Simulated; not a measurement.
# Pd4Ce2In2, PBE +U: a self-consistent calculation at fixed positions

Program: an electronic-structure code (development build), plane waves with its own PAW datasets. The cell is strained, with displaced atoms. It was generated, and needn't be a real material.

## Input

Lengths are in Å, energies in eV and positions fractional. Keys for the starting density, mixing and convergence are left out.

```yaml
crystal:
  lattice:
    - [2.348113, 4.097168, 0.059314]
    - [-2.436582, 4.148246, 0.050926]
    - [0.016674, 0.126512, 9.183884]
  atoms:
    - { symbol: Pd, position: [0.340818, 0.329157, 0.567381] }
    - { symbol: Pd, position: [0.695745, 0.673542, 0.069075] }
    - { symbol: Pd, position: [0.362545, 0.28105, 0.925305] }
    - { symbol: Pd, position: [0.668857, 0.652422, 0.417758] }
    - { symbol: Ce, position: [0.271671, 0.388193, 0.239207] }
    - { symbol: Ce, position: [0.696908, 0.656687, 0.741609] }
    - { symbol: In, position: [0.013409, 0.971802, 0.01331] }
    - { symbol: In, position: [0.994612, 0.969969, 0.494] }
kpoints:
  mp_grid: { grid: [5, 4, 2], shift: [0.5, 0.0, 0.5] }
magnetization:
  spin_polarized: true
scf:
  occupations: { method: fermi_dirac }
hamiltonian:
  pseudopotentials: { kind: paw }
  xc: pbe
  hubbard:
    projectors: all-electron-ortho-atomic
    sites: [{ species: Ce, l: f, u: 8.19, j: 0.66 }]
basis:
  ecutwfc: 420
```

## Result

- Free energy: -52242.1551 eV per cell, -6530.2694 eV per atom (its zero depends on the PAW datasets)
- Energy extrapolated to zero smearing: -52242.0754 eV per cell
- Valence electrons: 122
- k-points at the start of the run: 20
- Spin: collinear
- Total spin moment of the cell: about 2.1 μB

Electrons near each atom are the smooth valence density's integral over a sphere (radii in Å: Pd 1.40, Ce 1.40, In 1.40). The spheres may overlap, only waves up to 11 Å⁻¹ are summed, and the values aren't ionic charges. The spin moments are the program's own, from other spheres that don't overlap.

| Atom | Electrons | Spin moment, μB |
|---|---|---|
| Pd 1 | 17.28 | 0.00 |
| Pd 2 | 17.36 | 0.00 |
| Pd 3 | 17.28 | 0.00 |
| Pd 4 | 17.29 | 0.00 |
| Ce 5 | 9.33 | 0.98 |
| Ce 6 | 9.26 | 0.99 |
| In 7 | 11.57 | 0.00 |
| In 8 | 11.53 | 0.00 |

Long-wave Fourier components of the smooth valence density, as its integral over the cell times exp(-iG·r), in electrons:

| h k l | d, Å | Re | Im |
|---|---|---|---|
| 0 0 1 | 9.181 | 0.43 | -2.35 |
| 0 0 2 | 4.591 | 40.5 | -0.48 |
| 0 1 0 | 4.176 | -14.9 | 2.54 |
| 1 1 0 | 4.121 | -20.8 | 3.74 |
| 1 0 0 | 4.099 | -12.8 | 2.21 |
| 0 1 1 | 3.817 | 17.0 | 2.51 |
| 1 1 1 | 3.798 | -14.3 | -1.44 |
| 0 1 -1 | 3.787 | -7.91 | -3.29 |
| 1 0 1 | 3.767 | 8.90 | -3.40 |
| 1 1 -1 | 3.722 | 4.87 | 0.95 |
| 1 0 -1 | 3.720 | -8.01 | 4.79 |
| 1 1 2 | 3.109 | 7.53 | 3.55 |
| 0 1 2 | 3.105 | 10.6 | 0.67 |
| 1 0 2 | 3.084 | 2.26 | -3.43 |

This state isn't known to be the ground state. An open f shell has many self-consistent states, and a run often ends in a higher one.
